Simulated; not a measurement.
# Ga8U8, a composed functional +U: a self-consistent calculation at fixed positions

Program: an electronic-structure code (development build), plane waves with its own PAW datasets. The cell matches entry 1522410 of the Crystallography Open Database, at 1.000 times its volume per atom.

## Input

Lengths are in Å, energies in eV and positions fractional. Keys for the starting density, mixing and convergence are left out.

```yaml
crystal:
  lattice:
    - [4.7, 3.8, 0.0]
    - [4.7, -3.8, 0.0]
    - [0.0, 0.0, -9.42]
  symmetry: { detect: false, time_reversal: true }
  atoms:
    - { symbol: Ga, position: [0.614, 0.906, 0.75] }
    - { symbol: Ga, position: [0.386, 0.094, 0.25] }
    - { symbol: Ga, position: [0.906, 0.614, 0.25] }
    - { symbol: Ga, position: [0.094, 0.386, 0.75] }
    - { symbol: Ga, position: [0.689, 0.311, 0.882] }
    - { symbol: Ga, position: [0.311, 0.689, 0.382] }
    - { symbol: Ga, position: [0.311, 0.689, 0.118] }
    - { symbol: Ga, position: [0.689, 0.311, 0.618] }
    - { symbol: U, position: [0.3, 0.3, 0.0] }
    - { symbol: U, position: [0.7, 0.7, 0.5] }
    - { symbol: U, position: [0.7, 0.7, 0.0] }
    - { symbol: U, position: [0.3, 0.3, 0.5] }
    - { symbol: U, position: [0.0, 0.0, 0.0] }
    - { symbol: U, position: [0.0, 0.0, 0.5] }
    - { symbol: U, position: [0.212, 0.788, 0.75] }
    - { symbol: U, position: [0.788, 0.212, 0.25] }
kpoints:
  mp_grid: { grid: [3, 3, 2], shift: [0.0, 0.0, 0.0] }
magnetization:
  spin_polarized: false
scf:
  occupations: { method: methfessel_paxton, width: 0.0457 }
hamiltonian:
  pseudopotentials: { kind: paw }
  xc:
    exchange: { pbe: { weight: 1.0, kappa: 0.852, mu: 0.1211 } }
    correlation: { pbe: { weight: 1.0, beta: 0.0527 } }
  hubbard:
    projectors: atomic
    sites: [{ species: U, l: f, u: 3.18, j: 0.71 }]
basis:
  ecutwfc: 420
```

## Result

- Free energy: -141046.6285 eV per cell, -8815.4143 eV per atom (its zero depends on the PAW datasets)
- Energy extrapolated to zero smearing: -141046.6301 eV per cell
- Valence electrons: 216
- k-points at the start of the run: 10
- Spin: not polarised

Electrons near each atom are the smooth valence density's integral over a sphere (radii in Å: Ga 1.40, U 1.40). The spheres may overlap, only waves up to 11 Å⁻¹ are summed, and the values aren't ionic charges.

| Atom | Electrons |
|---|---|
| Ga 1 | 12.39 |
| Ga 2 | 12.39 |
| Ga 3 | 12.39 |
| Ga 4 | 12.39 |
| Ga 5 | 12.53 |
| Ga 6 | 12.53 |
| Ga 7 | 12.54 |
| Ga 8 | 12.54 |
| U 9 | 11.16 |
| U 10 | 11.16 |
| U 11 | 11.16 |
| U 12 | 11.16 |
| U 13 | 11.48 |
| U 14 | 11.48 |
| U 15 | 11.12 |
| U 16 | 11.12 |

Eigenvalues of the Hubbard occupation matrices (for one spin):

- U 9 5f: 0.06 0.06 0.07 0.11 0.16 0.43 0.65
- U 10 5f: 0.06 0.06 0.07 0.11 0.16 0.42 0.66
- U 11 5f: 0.06 0.06 0.07 0.11 0.16 0.42 0.66
- U 12 5f: 0.06 0.06 0.07 0.11 0.16 0.43 0.65
- U 13 5f: 0.06 0.07 0.07 0.14 0.36 0.48 0.56
- U 14 5f: 0.06 0.07 0.07 0.14 0.36 0.48 0.56
- U 15 5f: 0.05 0.05 0.07 0.08 0.29 0.37 0.61
- U 16 5f: 0.05 0.05 0.07 0.08 0.29 0.37 0.61

Long-wave Fourier components of the smooth valence density, as the integral over the cell of the density times exp(-iG·r), in electrons:

| h k l | d, Å | Re | Im |
|---|---|---|---|
| 0 1 0 | 5.910 | -2.11 | 0.00 |
| 1 0 0 | 5.910 | -2.11 | 0.00 |
| 0 1 1 | 5.006 | 11.3 | 0.00 |
| 0 1 -1 | 5.006 | -11.3 | 0.00 |
| 1 0 1 | 5.006 | -11.3 | 0.00 |
| 1 0 -1 | 5.006 | 11.3 | 0.00 |
| 0 0 2 | 4.710 | -2.67 | -0.01 |
| 1 1 0 | 4.700 | 7.54 | 0.00 |
| 1 -1 0 | 3.800 | -7.79 | 0.00 |
| 0 1 2 | 3.683 | -0.59 | 0.01 |
| 0 1 -2 | 3.683 | -0.60 | -0.01 |
| 1 0 2 | 3.683 | -0.59 | 0.01 |
| 1 0 -2 | 3.683 | -0.60 | -0.01 |
| 1 -1 1 | 3.524 | -13.3 | 0.01 |

This state isn't known to be the ground state.
